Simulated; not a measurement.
# K2Ru2Cu2S6, a composed functional: a self-consistent calculation at fixed positions

Program: an electronic-structure code (development build), plane waves with its own PAW datasets. The cell is a known structure type with other elements put in, then strained and with its atoms displaced. It was generated, and needn't be a real material.

## Input

Lengths are in Å, energies in eV and positions fractional. Keys for the starting density, mixing and convergence are left out.

```yaml
crystal:
  lattice:
    - [3.929322, -0.044839, 0.067723]
    - [2.043101, -6.744353, 0.126455]
    - [-0.17549, 0.137155, -9.916434]
  atoms:
    - { symbol: K, position: [0.745413, 0.510375, 0.745435] }
    - { symbol: K, position: [0.236793, 0.49024, 0.251018] }
    - { symbol: Ru, position: [0.009105, 0.996267, 0.014513] }
    - { symbol: Ru, position: [0.010458, 0.996652, 0.494382] }
    - { symbol: Cu, position: [0.440286, 0.067762, 0.750956] }
    - { symbol: Cu, position: [0.553154, 0.921879, 0.252789] }
    - { symbol: S, position: [0.072325, 0.86445, 0.747342] }
    - { symbol: S, position: [0.925939, 0.110159, 0.245695] }
    - { symbol: S, position: [0.365911, 0.26256, 0.941529] }
    - { symbol: S, position: [0.638338, 0.741902, 0.434736] }
    - { symbol: S, position: [0.616744, 0.74627, 0.057967] }
    - { symbol: S, position: [0.388704, 0.250564, 0.565133] }
kpoints:
  mp_grid: { grid: [5, 3, 2], shift: [0.0, 0.5, 0.5] }
magnetization:
  spin_polarized: false
scf:
  occupations: { method: gaussian, width: 0.0771 }
  lower_state_search: "off"
hamiltonian:
  pseudopotentials: { kind: paw }
  xc: { exchange: rpbe, correlation: lda }
basis:
  ecutwfc: 420
```

## Result

- Free energy: -33858.1538 eV per cell, -2821.5128 eV per atom (its zero depends on the PAW datasets)
- Energy extrapolated to zero smearing: -33858.1270 eV per cell
- Valence electrons: 124
- k-points at the start of the run: 15
- Spin: not polarised

Electrons near each atom are the smooth valence density's integral over a sphere (radii in Å: K 1.40, Ru 1.40, Cu 1.40, S 1.32). The spheres may overlap, only waves up to 11 Å⁻¹ are summed, and the values aren't ionic charges.

| Atom | Electrons |
|---|---|
| K 1 | 7.87 |
| K 2 | 7.85 |
| Ru 3 | 14.74 |
| Ru 4 | 14.69 |
| Cu 5 | 18.67 |
| Cu 6 | 18.86 |
| S 7 | 5.34 |
| S 8 | 5.46 |
| S 9 | 5.25 |
| S 10 | 5.33 |
| S 11 | 5.31 |
| S 12 | 5.30 |

Long-wave Fourier components of the smooth valence density, as its integral over the cell times exp(-iG·r), in electrons:

| h k l | d, Å | Re | Im |
|---|---|---|---|
| 0 0 1 | 9.909 | -0.31 | -1.86 |
| 0 1 0 | 6.719 | 51.5 | 2.29 |
| 0 1 -1 | 5.632 | -15.2 | 1.45 |
| 0 1 1 | 5.492 | 14.9 | -2.04 |
| 0 0 2 | 4.955 | -18.1 | -1.32 |
| 0 1 -2 | 4.040 | 1.72 | -0.02 |
| 0 1 2 | 3.937 | 0.25 | -1.80 |
| 1 1 0 | 3.792 | -12.8 | -1.87 |
| 1 0 0 | 3.747 | -10.4 | -1.80 |
| 1 1 -1 | 3.591 | -2.16 | 0.92 |
| 1 0 -1 | 3.534 | -5.74 | 1.15 |
| 1 1 1 | 3.494 | 2.54 | -1.15 |
| 1 0 1 | 3.475 | 5.88 | -2.52 |
| 0 2 0 | 3.359 | 38.0 | 2.18 |

This state isn't known to be the ground state.
